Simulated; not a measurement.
# Sc4Pt6Si4, a composed functional: a self-consistent calculation at fixed positions

Program: an electronic-structure code (development build), plane waves with its own PAW datasets. The cell is a slab in vacuum. It was generated, and needn't be a real material.

## Input

Lengths are in Å, energies in eV and positions fractional. Keys for the starting density, mixing and convergence are left out.

```yaml
crystal:
  lattice:
    - [4.185758, 0.0, 0.0]
    - [-0.012428, 6.596644, 0.0]
    - [0.0, 0.0, 23.94579854]
  atoms:
    - { symbol: Sc, position: [0.107665, 0.379124, 0.635443] }
    - { symbol: Sc, position: [0.090995, 0.602938, 0.52328354] }
    - { symbol: Sc, position: [0.984657, 0.918948, 0.35514221] }
    - { symbol: Sc, position: [0.03062, 0.096685, 0.47224377] }
    - { symbol: Pt, position: [0.526094, 0.166953, 0.37624166] }
    - { symbol: Pt, position: [0.508591, 0.794741, 0.43544236] }
    - { symbol: Pt, position: [0.540486, 0.656778, 0.61848095] }
    - { symbol: Pt, position: [0.561426, 0.266546, 0.55431553] }
    - { symbol: Pt, position: [0.10334, 0.960893, 0.59429133] }
    - { symbol: Pt, position: [0.993265, 0.49337, 0.40922849] }
    - { symbol: Si, position: [0.574109, 0.032309, 0.64503168] }
    - { symbol: Si, position: [0.516858, 0.911578, 0.53906738] }
    - { symbol: Si, position: [0.561442, 0.580654, 0.35496833] }
    - { symbol: Si, position: [0.557542, 0.399023, 0.46818514] }
kpoints:
  mp_grid: { grid: [4, 3, 1], shift: [0.5, 0.0, 0.0] }
magnetization:
  spin_polarized: false
scf:
  occupations: { method: fermi_dirac }
  lower_state_search: "off"
hamiltonian:
  pseudopotentials: { kind: paw }
  xc: { exchange: { pbe: 0.57, rpw86: 0.43 }, correlation: lyp }
efield:
  axis: 3
  dipole_correction: true
  amplitude: 0.22
basis:
  ecutwfc: 420
```

## Result

- Free energy: -86410.9613 eV per cell, -6172.2115 eV per atom (its zero depends on the PAW datasets)
- Energy extrapolated to zero smearing: -86410.8094 eV per cell
- Valence electrons: 168
- k-points at the start of the run: 6
- Spin: not polarised

Electrons near each atom are the smooth valence density's integral over a sphere (radii in Å: Sc 1.40, Pt 1.40, Si 1.40). The spheres may overlap, only waves up to 11 Å⁻¹ are summed, and the values aren't ionic charges.

| Atom | Electrons |
|---|---|
| Sc 1 | 9.51 |
| Sc 2 | 9.59 |
| Sc 3 | 9.55 |
| Sc 4 | 9.53 |
| Pt 5 | 16.93 |
| Pt 6 | 17.09 |
| Pt 7 | 17.01 |
| Pt 8 | 17.24 |
| Pt 9 | 17.30 |
| Pt 10 | 17.15 |
| Si 11 | 3.47 |
| Si 12 | 4.07 |
| Si 13 | 3.52 |
| Si 14 | 3.89 |

Long-wave Fourier components of the smooth valence density, as its integral over the cell times exp(-iG·r), in electrons:

| h k l | d, Å | Re | Im |
|---|---|---|---|
| 0 0 1 | 23.946 | -137 | -1.77 |
| 0 0 2 | 11.973 | 61.7 | 1.46 |
| 0 0 3 | 7.982 | 13.7 | 0.67 |
| 0 1 0 | 6.597 | 3.51 | 1.26 |
| 0 1 1 | 6.360 | -4.55 | -5.91 |
| 0 1 -1 | 6.360 | 0.30 | 4.10 |
| 0 0 4 | 5.986 | -54.1 | -2.37 |
| 0 1 2 | 5.778 | 1.58 | 4.17 |
| 0 1 -2 | 5.778 | -3.04 | -4.31 |
| 0 1 3 | 5.085 | 4.64 | 4.52 |
| 0 1 -3 | 5.085 | 0.32 | -1.44 |
| 0 0 5 | 4.789 | 51.8 | 1.90 |
| 0 1 4 | 4.433 | -12.3 | -14.4 |
| 0 1 -4 | 4.433 | 8.85 | 7.66 |

This state isn't known to be the ground state.
